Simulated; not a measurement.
# F2S2Pr2, r2SCAN +U: a self-consistent calculation at fixed positions

Program: an electronic-structure code (development build), plane waves with its own PAW datasets. The cell matches entry 1532164 of the Crystallography Open Database, at 1.041 times its volume per atom.

## Input

Lengths are in Å, energies in eV and positions fractional. Keys for the starting density, mixing and convergence are left out.

```yaml
crystal:
  lattice:
    - [4.016572, 0.0, 0.0]
    - [0.0, 4.016572, 0.0]
    - [0.0, 0.0, 7.021476]
  atoms:
    - { symbol: F, position: [0.75, 0.25, 0.0] }
    - { symbol: F, position: [0.25, 0.75, 0.0] }
    - { symbol: S, position: [0.25, 0.25, 0.6496] }
    - { symbol: S, position: [0.75, 0.75, 0.3504] }
    - { symbol: Pr, position: [0.25, 0.25, 0.23031], spin: 2.0 }
    - { symbol: Pr, position: [0.75, 0.75, 0.76969], spin: 2.0 }
kpoints:
  mp_grid: { grid: [5, 5, 3], shift: [0.0, 0.0, 0.0] }
magnetization:
  spin_polarized: true
scf:
  occupations: { method: gaussian, width: 0.065 }
hamiltonian:
  pseudopotentials: { kind: paw }
  xc: r2scan
  hubbard:
    projectors: all-electron-ortho-atomic
    sites:
      - { species: Pr, l: f, u_eff: 2.41 }
      - { species: F, l: p, u_eff: 0.0 }
    v: [{ species: [Pr, F], l: [f, p], v: 0.21, r_cut: 3.094 }]
basis:
  ecutwfc: 500
```

## Result

- Free energy: -17342.4612 eV per cell, -2890.4102 eV per atom (its zero depends on the PAW datasets)
- Energy extrapolated to zero smearing: -17342.4612 eV per cell
- Valence electrons: 52
- k-points at the start of the run: 38 (the crystal's symmetry wasn't imposed)
- Spin: collinear
- Total spin moment of the cell: about 4.0 μB

Electrons near each atom are the smooth valence density's integral over a sphere (radii in Å: F 0.96, S 1.32, Pr 1.40). The spheres may overlap, only waves up to 11 Å⁻¹ are summed, and the values aren't ionic charges. The spin moments are the program's own, from other spheres that don't overlap.

| Atom | Electrons | Spin moment, μB |
|---|---|---|
| F 1 | 6.74 | -0.01 |
| F 2 | 6.74 | -0.01 |
| S 3 | 5.42 | -0.04 |
| S 4 | 5.42 | -0.04 |
| Pr 5 | 10.22 | 1.96 |
| Pr 6 | 10.22 | 1.96 |

Long-wave Fourier components of the smooth valence density, as its integral over the cell times exp(-iG·r), in electrons:

| h k l | d, Å | Re | Im |
|---|---|---|---|
| 0 0 1 | 7.021 | 9.82 | 0.00 |
| 0 0 2 | 3.511 | -3.37 | 0.00 |
| 0 1 1 | 3.486 | -7.79 | 0.00 |
| 0 1 -1 | 3.486 | 7.79 | 0.00 |
| 1 0 1 | 3.486 | -7.78 | 0.00 |
| 1 0 -1 | 3.486 | 7.78 | 0.00 |
| 1 1 0 | 2.840 | -4.50 | 0.00 |
| 1 -1 0 | 2.840 | 4.50 | 0.00 |
| 0 1 2 | 2.643 | -6.18 | 0.00 |
| 0 1 -2 | 2.643 | 6.18 | 0.00 |
| 1 0 2 | 2.643 | -6.18 | 0.00 |
| 1 0 -2 | 2.643 | 6.18 | 0.00 |
| 1 1 1 | 2.633 | 11.5 | 0.00 |
| 1 1 -1 | 2.633 | 11.5 | 0.00 |

This state isn't known to be the ground state. An open f shell has many self-consistent states, and a run often ends in a higher one.
